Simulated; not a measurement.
# Pt4Dy2Si4, r2SCAN: a self-consistent calculation at fixed positions

Program: an electronic-structure code (development build), plane waves with its own PAW datasets. The cell matches entry 1525173 of the Crystallography Open Database, at 1.024 times its volume per atom.

## Input

Lengths are in Å, energies in eV and positions fractional. Keys for the starting density, mixing and convergence are left out.

```yaml
crystal:
  lattice:
    - [0.0, 0.0, 9.88673057]
    - [4.18447557, 0.0, 0.0]
    - [0.0, 4.18447557, 0.0]
  atoms:
    - { symbol: Pt, position: [0.25, 0.0, 0.5], spin: 0.0 }
    - { symbol: Pt, position: [0.75, 0.5, 0.0], spin: 0.0 }
    - { symbol: Pt, position: [0.25, 0.5, 0.0], spin: 0.0 }
    - { symbol: Pt, position: [0.75, 0.0, 0.5], spin: 0.0 }
    - { symbol: Dy, position: [0.0, 0.0, 0.0], spin: 5.0 }
    - { symbol: Dy, position: [0.5, 0.5, 0.5], spin: 5.0 }
    - { symbol: Si, position: [0.375, 0.0, 0.0], spin: 0.0 }
    - { symbol: Si, position: [0.875, 0.5, 0.5], spin: 0.0 }
    - { symbol: Si, position: [0.125, 0.5, 0.5], spin: 0.0 }
    - { symbol: Si, position: [0.625, 0.0, 0.0], spin: 0.0 }
kpoints:
  mp_grid: { grid: [2, 4, 4], shift: [0.5, 0.5, 0.5] }
magnetization:
  spin_polarized: true
scf:
  occupations: { method: fermi_dirac }
hamiltonian:
  pseudopotentials: { kind: paw }
  xc: r2scan
basis:
  ecutwfc: 500
```

## Result

- Free energy: -73950.7006 eV per cell, -7395.0701 eV per atom (its zero depends on the PAW datasets)
- Energy extrapolated to zero smearing: -73950.5699 eV per cell
- Valence electrons: 128
- k-points at the start of the run: 16 (the crystal's symmetry wasn't imposed)
- Spin: collinear
- Total spin moment of the cell: about 9.8 μB

Electrons near each atom are the smooth valence density's integral over a sphere (radii in Å: Pt 1.40, Dy 1.40, Si 1.40). The spheres may overlap, only waves up to 11 Å⁻¹ are summed, and the values aren't ionic charges. The spin moments are the program's own, from other spheres that don't overlap.

| Atom | Electrons | Spin moment, μB |
|---|---|---|
| Pt 1 | 17.31 | 0.03 |
| Pt 2 | 17.31 | 0.03 |
| Pt 3 | 17.31 | 0.03 |
| Pt 4 | 17.31 | 0.03 |
| Dy 5 | 17.74 | 4.77 |
| Dy 6 | 17.74 | 4.77 |
| Si 7 | 3.83 | 0.00 |
| Si 8 | 3.83 | 0.00 |
| Si 9 | 3.83 | 0.00 |
| Si 10 | 3.83 | 0.00 |

Long-wave Fourier components of the smooth valence density, as its integral over the cell times exp(-iG·r), in electrons:

| h k l | d, Å | Re | Im |
|---|---|---|---|
| 2 0 0 | 4.943 | -26.5 | 0.00 |
| 1 0 1 | 3.853 | 24.0 | 0.00 |
| 1 0 -1 | 3.853 | 24.0 | 0.00 |
| 1 1 0 | 3.853 | 24.0 | 0.00 |
| 1 -1 0 | 3.853 | 24.0 | 0.00 |
| 0 1 1 | 2.959 | -14.2 | 0.00 |
| 0 1 -1 | 2.959 | -14.2 | 0.00 |
| 3 0 1 | 2.589 | 24.1 | 0.00 |
| 3 0 -1 | 2.589 | 24.1 | 0.00 |
| 3 1 0 | 2.589 | 24.1 | 0.00 |
| 3 -1 0 | 2.589 | 24.1 | 0.00 |
| 2 1 1 | 2.539 | 58.3 | 0.00 |
| 2 1 -1 | 2.539 | 58.3 | 0.00 |
| 2 -1 1 | 2.539 | 58.3 | 0.00 |

This state isn't known to be the ground state. An open f shell has many self-consistent states, and a run often ends in a higher one.
